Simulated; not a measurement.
# SrInHSi, a composed functional: a self-consistent calculation at fixed positions

Program: an electronic-structure code (development build), plane waves with its own PAW datasets. The cell is a known structure type with other elements put in, at an estimated volume, with no exact symmetry. It was generated, and needn't be a real material.

## Input

Lengths are in Å, energies in eV and positions fractional. Keys for the starting density, mixing and convergence are left out.

```yaml
crystal:
  lattice:
    - [2.089951, 3.75252272, -0.01398011]
    - [-2.25814738, 3.8496302, -0.04593839]
    - [0.03817189, -0.04132099, 5.23906709]
  atoms:
    - { symbol: Sr, position: [0.995357, 0.00902, 0.984896] }
    - { symbol: In, position: [0.668753, 0.674582, 0.537278] }
    - { symbol: H, position: [0.677526, 0.674722, 0.902272] }
    - { symbol: Si, position: [0.329315, 0.334707, 0.449101] }
kpoints:
  mp_grid: { grid: [5, 5, 4], shift: [0.0, 0.5, 0.5] }
magnetization:
  spin_polarized: false
scf:
  occupations: { method: fermi_dirac }
  lower_state_search: "off"
hamiltonian:
  pseudopotentials: { kind: paw }
  xc: { exchange: r2scan, correlation: pbe }
basis:
  ecutwfc: 500
```

## Result

- Free energy: -9823.0355 eV per cell, -2455.7589 eV per atom (its zero depends on the PAW datasets)
- Energy extrapolated to zero smearing: -9823.0355 eV per cell
- Valence electrons: 28
- k-points at the start of the run: 50
- Spin: not polarised

Electrons near each atom are the smooth valence density's integral over a sphere (radii in Å: Sr 1.40, In 1.40, H 0.66, Si 1.40). The spheres may overlap, only waves up to 11 Å⁻¹ are summed, and the values aren't ionic charges.

| Atom | Electrons |
|---|---|
| Sr 1 | 7.98 |
| In 2 | 11.66 |
| H 3 | 0.68 |
| Si 4 | 3.35 |

Long-wave Fourier components of the smooth valence density, as its integral over the cell times exp(-iG·r), in electrons:

| h k l | d, Å | Re | Im |
|---|---|---|---|
| 0 0 1 | 5.238 | -4.87 | 2.79 |
| 0 1 0 | 3.845 | 0.30 | 6.80 |
| 1 1 0 | 3.798 | -0.72 | -6.69 |
| 1 0 0 | 3.701 | 0.06 | 7.03 |
| 0 1 -1 | 3.130 | 10.9 | -5.11 |
| 1 1 -1 | 3.097 | 6.92 | 5.29 |
| 0 1 1 | 3.070 | 6.09 | -5.80 |
| 1 1 1 | 3.053 | 11.1 | 4.06 |
| 1 0 1 | 3.029 | 6.21 | -5.28 |
| 1 0 -1 | 3.016 | 10.7 | -4.40 |
| 0 0 2 | 2.619 | 10.4 | -1.31 |
| 1 2 0 | 2.231 | 9.15 | -0.97 |
| 0 1 -2 | 2.185 | -1.25 | 2.87 |
| 1 -1 0 | 2.172 | 8.74 | 0.44 |

This state isn't known to be the ground state.
